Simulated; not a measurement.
# O2Sb4Ba4Mn4, revPBE: a self-consistent calculation at fixed positions

Program: an electronic-structure code (development build), plane waves with its own PAW datasets. The cell is a slab in vacuum. It was generated, and needn't be a real material.

## Input

Lengths are in Å, energies in eV and positions fractional. Keys for the starting density, mixing and convergence are left out.

```yaml
crystal:
  lattice:
    - [4.735592, 0.0, 0.0]
    - [-2.336909, -4.045834, 0.0]
    - [0.0, 0.0, 31.405426]
  atoms:
    - { symbol: O, position: [0.603265, 0.253345, 0.445252] }
    - { symbol: O, position: [0.313947, 0.622582, 0.123924] }
    - { symbol: Sb, position: [0.638756, 0.298886, 0.214565] }
    - { symbol: Sb, position: [0.273703, 0.562733, 0.537437] }
    - { symbol: Sb, position: [0.660211, 0.311811, 0.037454] }
    - { symbol: Sb, position: [0.282563, 0.585896, 0.35817] }
    - { symbol: Ba, position: [0.969675, 0.981108, 0.124267] }
    - { symbol: Ba, position: [0.942781, 0.89267, 0.451277] }
    - { symbol: Ba, position: [0.941568, 0.888883, 0.605316] }
    - { symbol: Ba, position: [0.956744, 0.951486, 0.284529] }
    - { symbol: Mn, position: [0.632323, 0.259461, 0.38469] }
    - { symbol: Mn, position: [0.317885, 0.652117, 0.058725] }
    - { symbol: Mn, position: [0.614048, 0.22399, 0.514244] }
    - { symbol: Mn, position: [0.312036, 0.627532, 0.190868] }
kpoints:
  mp_grid: { grid: [5, 5, 1], shift: [0.0, 0.0, 0.0] }
magnetization:
  spin_polarized: false
scf:
  occupations: { method: fermi_dirac, width: 0.021 }
  lower_state_search: "off"
hamiltonian:
  pseudopotentials: { kind: paw }
  xc: revpbe
basis:
  ecutwfc: 420
```

## Result

- Free energy: -66533.6978 eV per cell, -4752.4070 eV per atom (its zero depends on the PAW datasets)
- Energy extrapolated to zero smearing: -66533.6749 eV per cell
- Valence electrons: 172
- k-points at the start of the run: 13
- Spin: not polarised

Electrons near each atom are the smooth valence density's integral over a sphere (radii in Å: O 0.95, Sb 1.40, Ba 1.40, Mn 1.40). The spheres may overlap, only waves up to 11 Å⁻¹ are summed, and the values aren't ionic charges.

| Atom | Electrons |
|---|---|
| O 1 | 5.60 |
| O 2 | 5.57 |
| Sb 3 | 13.13 |
| Sb 4 | 13.15 |
| Sb 5 | 13.03 |
| Sb 6 | 13.10 |
| Ba 7 | 7.40 |
| Ba 8 | 7.41 |
| Ba 9 | 7.35 |
| Ba 10 | 7.37 |
| Mn 11 | 14.37 |
| Mn 12 | 14.20 |
| Mn 13 | 14.17 |
| Mn 14 | 14.17 |

Long-wave Fourier components of the smooth valence density, as its integral over the cell times exp(-iG·r), in electrons:

| h k l | d, Å | Re | Im |
|---|---|---|---|
| 0 0 1 | 31.405 | -26.5 | -73.8 |
| 0 0 2 | 15.703 | 32.5 | -24.5 |
| 0 0 3 | 10.469 | -18.3 | -17.3 |
| 0 0 4 | 7.851 | 2.38 | -15.9 |
| 0 0 5 | 6.281 | 16.0 | 1.37 |
| 0 0 6 | 5.234 | 3.84 | -51.5 |
| 0 0 7 | 4.487 | -33.6 | -3.30 |
| 1 0 0 | 4.101 | -29.5 | -4.67 |
| 1 -1 0 | 4.074 | -31.4 | 5.46 |
| 1 0 1 | 4.066 | -4.34 | 6.06 |
| 1 0 -1 | 4.066 | 6.43 | -25.7 |
| 0 1 0 | 4.046 | -26.4 | -8.87 |
| 1 -1 1 | 4.040 | 7.12 | 26.5 |
| 1 -1 -1 | 4.040 | -5.03 | -4.95 |

This state isn't known to be the ground state.
